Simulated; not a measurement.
# Pd4I4, r2SCAN +U: a self-consistent calculation at fixed positions

Program: an electronic-structure code (development build), plane waves with its own PAW datasets. The cell is a known structure type with other elements put in, then strained and with its atoms displaced. It was generated, and needn't be a real material.

## Input

Lengths are in Å, energies in eV and positions fractional. Keys for the starting density, mixing and convergence are left out.

```yaml
crystal:
  lattice:
    - [4.338223, -0.010263, 0.00586]
    - [-0.010263, 4.409821, -0.004231]
    - [0.018495, -0.013355, 13.8177]
  atoms:
    - { symbol: Pd, position: [0.998112, 0.001052, 0.998002] }
    - { symbol: Pd, position: [0.49812, 0.000537, 0.498403] }
    - { symbol: Pd, position: [0.504531, 0.491072, 0.000735] }
    - { symbol: Pd, position: [0.000706, 0.502645, 0.501172] }
    - { symbol: I, position: [0.2408, 0.251523, 0.15213] }
    - { symbol: I, position: [0.247718, 0.252183, 0.64913] }
    - { symbol: I, position: [0.769476, 0.736974, 0.343476] }
    - { symbol: I, position: [0.753398, 0.744104, 0.846629] }
kpoints:
  mp_grid: { grid: [4, 4, 2], shift: [0.0, 0.5, 0.5] }
magnetization:
  spin_polarized: false
scf:
  occupations: { method: gaussian, width: 0.0262 }
  lower_state_search: "off"
hamiltonian:
  pseudopotentials: { kind: paw }
  xc: r2scan
  hubbard:
    projectors: all-electron-ortho-atomic
    sites: [{ species: Pd, l: d, u: 4.24, j: 0.55 }]
basis:
  ecutwfc: 500
```

## Result

- Free energy: -58050.7248 eV per cell, -7256.3406 eV per atom (its zero depends on the PAW datasets)
- Energy extrapolated to zero smearing: -58050.7210 eV per cell
- Valence electrons: 140
- k-points at the start of the run: 16
- Spin: not polarised

Electrons near each atom are the smooth valence density's integral over a sphere (radii in Å: Pd 1.40, I 1.40). The spheres may overlap, only waves up to 11 Å⁻¹ are summed, and the values aren't ionic charges.

| Atom | Electrons |
|---|---|
| Pd 1 | 17.15 |
| Pd 2 | 17.12 |
| Pd 3 | 17.14 |
| Pd 4 | 17.17 |
| I 5 | 15.06 |
| I 6 | 15.07 |
| I 7 | 15.04 |
| I 8 | 15.06 |

Eigenvalues of the Hubbard occupation matrices (for one spin):

- Pd 1 4d: 0.80 0.96 0.99 0.99 1.00
- Pd 2 4d: 0.79 0.96 0.99 0.99 1.00
- Pd 3 4d: 0.79 0.96 0.99 0.99 1.00
- Pd 4 4d: 0.80 0.96 0.99 0.99 1.00

Long-wave Fourier components of the smooth valence density, as its integral over the cell times exp(-iG·r), in electrons:

| h k l | d, Å | Re | Im |
|---|---|---|---|
| 0 0 1 | 13.818 | 0.02 | -0.28 |
| 0 0 2 | 6.909 | 45.1 | -0.20 |
| 0 0 3 | 4.606 | -0.05 | 1.72 |
| 0 1 0 | 4.410 | -1.82 | -0.76 |
| 1 0 0 | 4.338 | 2.78 | 0.28 |
| 0 1 -1 | 4.203 | 0.40 | -1.10 |
| 0 1 1 | 4.199 | 0.33 | -0.23 |
| 1 0 1 | 4.142 | -0.45 | 0.25 |
| 1 0 -1 | 4.136 | -0.32 | 2.28 |
| 0 1 -2 | 3.720 | 44.9 | -1.76 |
| 0 1 2 | 3.714 | -43.5 | -1.98 |
| 1 0 2 | 3.678 | -44.8 | -0.10 |
| 1 0 -2 | 3.670 | 42.9 | -1.60 |
| 0 0 4 | 3.454 | 16.9 | -1.36 |

This state isn't known to be the ground state.
